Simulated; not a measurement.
# Se4Co6In4, PBE: a self-consistent calculation at fixed positions

Program: an electronic-structure code (development build), plane waves with its own PAW datasets. The cell is a known structure type with other elements put in, then strained and with its atoms displaced. It was generated, and needn't be a real material.

## Input

Lengths are in Å, energies in eV and positions fractional. Keys for the starting density, mixing and convergence are left out.

```yaml
crystal:
  lattice:
    - [5.630754, 3.844494, -0.157217]
    - [5.816845, -4.099586, 0.135569]
    - [0.040121, -3.759608, -5.479959]
  atoms:
    - { symbol: Se, position: [0.491156, 0.743282, 0.212123] }
    - { symbol: Se, position: [0.073541, 0.704013, 0.79892] }
    - { symbol: Se, position: [0.46817, 0.278681, 0.796585] }
    - { symbol: Se, position: [0.919332, 0.300115, 0.178262] }
    - { symbol: Co, position: [0.013916, 0.013259, 0.479532] }
    - { symbol: Co, position: [0.502096, 0.484791, 0.522936] }
    - { symbol: In, position: [0.517183, 0.204116, 0.30529] }
    - { symbol: In, position: [0.503193, 0.758488, 0.714402] }
    - { symbol: Co, position: [0.242772, 0.015316, 0.200345] }
    - { symbol: Co, position: [0.765605, 0.985189, 0.780586] }
    - { symbol: In, position: [0.998363, 0.259137, 0.746518] }
    - { symbol: In, position: [0.007825, 0.773824, 0.271486] }
    - { symbol: Co, position: [0.766409, 0.750079, 0.488239] }
    - { symbol: Co, position: [0.221959, 0.274972, 0.483029] }
kpoints:
  mp_grid: { grid: [3, 3, 3], shift: [0.0, 0.5, 0.5] }
magnetization:
  spin_polarized: false
scf:
  occupations: { method: fermi_dirac }
  lower_state_search: "off"
hamiltonian:
  pseudopotentials: { kind: paw }
  xc: pbe
basis:
  ecutwfc: 420
```

## Result

- Free energy: -75024.1698 eV per cell, -5358.8693 eV per atom (its zero depends on the PAW datasets)
- Energy extrapolated to zero smearing: -75023.9434 eV per cell
- Valence electrons: 218
- k-points at the start of the run: 14
- Spin: not polarised

Electrons near each atom are the smooth valence density's integral over a sphere (radii in Å: Se 1.40, Co 1.39, In 1.40). The spheres may overlap, only waves up to 11 Å⁻¹ are summed, and the values aren't ionic charges.

| Atom | Electrons |
|---|---|
| Se 1 | 15.55 |
| Se 2 | 15.16 |
| Se 3 | 15.38 |
| Se 4 | 15.35 |
| Co 5 | 17.10 |
| Co 6 | 17.09 |
| In 7 | 11.48 |
| In 8 | 11.42 |
| Co 9 | 17.13 |
| Co 10 | 16.65 |
| In 11 | 11.44 |
| In 12 | 11.51 |
| Co 13 | 16.92 |
| Co 14 | 16.76 |

Long-wave Fourier components of the smooth valence density, as its integral over the cell times exp(-iG·r), in electrons:

| h k l | d, Å | Re | Im |
|---|---|---|---|
| 0 1 0 | 5.896 | 21.8 | -1.95 |
| 1 1 0 | 5.719 | 4.19 | -0.28 |
| 1 0 0 | 5.688 | 3.64 | -3.12 |
| 0 0 1 | 5.615 | -43.7 | -1.09 |
| 0 1 1 | 5.567 | 4.61 | -9.89 |
| 1 0 -1 | 5.415 | 18.6 | 1.56 |
| 1 1 -1 | 4.017 | 41.7 | -5.34 |
| 1 1 1 | 3.997 | -36.8 | -3.95 |
| 1 -1 -1 | 3.961 | -36.6 | -5.53 |
| 1 2 0 | 3.376 | -3.47 | 0.49 |
| 0 1 -1 | 3.358 | 4.61 | 7.87 |
| 1 -1 0 | 3.356 | 41.3 | 2.24 |
| 0 2 1 | 3.327 | -2.38 | -0.70 |
| 1 0 1 | 3.312 | -12.7 | -3.39 |

This state isn't known to be the ground state.
